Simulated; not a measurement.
# Al2PrAg3, PBEsol: a self-consistent calculation at fixed positions

Program: an electronic-structure code (development build), plane waves with its own PAW datasets. The cell is a known structure type with other elements put in, then strained and with its atoms displaced. It was generated, and needn't be a real material.

## Input

Lengths are in Å, energies in eV and positions fractional. Keys for the starting density, mixing and convergence are left out.

```yaml
crystal:
  lattice:
    - [2.841336, 4.839839, -0.014214]
    - [-2.799627, 4.815758, -0.002604]
    - [-0.009432, -0.007888, 4.602651]
  atoms:
    - { symbol: Al, position: [0.331367, 0.341083, 0.008728] }
    - { symbol: Al, position: [0.670917, 0.663834, 0.995591] }
    - { symbol: Pr, position: [0.998818, 0.998738, 0.005384] }
    - { symbol: Ag, position: [0.504095, 0.494544, 0.488546] }
    - { symbol: Ag, position: [0.507135, 0.992789, 0.500428] }
    - { symbol: Ag, position: [0.007298, 0.498098, 0.501172] }
kpoints:
  mp_grid: { grid: [4, 4, 4], shift: [0.0, 0.5, 0.5] }
magnetization:
  spin_polarized: false
scf:
  occupations: { method: fermi_dirac }
  lower_state_search: "off"
hamiltonian:
  pseudopotentials: { kind: paw }
  xc: pbesol
basis:
  ecutwfc: 420
```

## Result

- Free energy: -30457.9081 eV per cell, -5076.3180 eV per atom (its zero depends on the PAW datasets)
- Energy extrapolated to zero smearing: -30457.6124 eV per cell
- Valence electrons: 76
- k-points at the start of the run: 32
- Spin: not polarised

Electrons near each atom are the smooth valence density's integral over a sphere (radii in Å: Al 1.40, Pr 1.40, Ag 1.40). The spheres may overlap, only waves up to 11 Å⁻¹ are summed, and the values aren't ionic charges.

| Atom | Electrons |
|---|---|
| Al 1 | 1.98 |
| Al 2 | 1.97 |
| Pr 3 | 10.36 |
| Ag 4 | 18.16 |
| Ag 5 | 18.14 |
| Ag 6 | 18.15 |

Long-wave Fourier components of the smooth valence density, as its integral over the cell times exp(-iG·r), in electrons:

| h k l | d, Å | Re | Im |
|---|---|---|---|
| 1 0 0 | 4.889 | -8.59 | 0.48 |
| 0 1 0 | 4.852 | -8.73 | 0.09 |
| 1 1 0 | 4.828 | -8.59 | 0.86 |
| 0 0 1 | 4.603 | -35.7 | -1.32 |
| 1 0 -1 | 3.360 | 19.3 | -1.12 |
| 1 0 1 | 3.342 | 19.2 | 0.56 |
| 0 1 1 | 3.342 | 19.1 | 0.79 |
| 1 1 -1 | 3.337 | 19.2 | 0.88 |
| 0 1 -1 | 3.336 | 19.2 | -0.63 |
| 1 1 1 | 3.326 | 19.3 | -1.77 |
| 1 -1 0 | 2.820 | -6.32 | 1.07 |
| 2 1 0 | 2.806 | -6.34 | 0.72 |
| 1 2 0 | 2.785 | -6.37 | -1.23 |
| 2 0 0 | 2.444 | 35.4 | -2.39 |

This state isn't known to be the ground state.
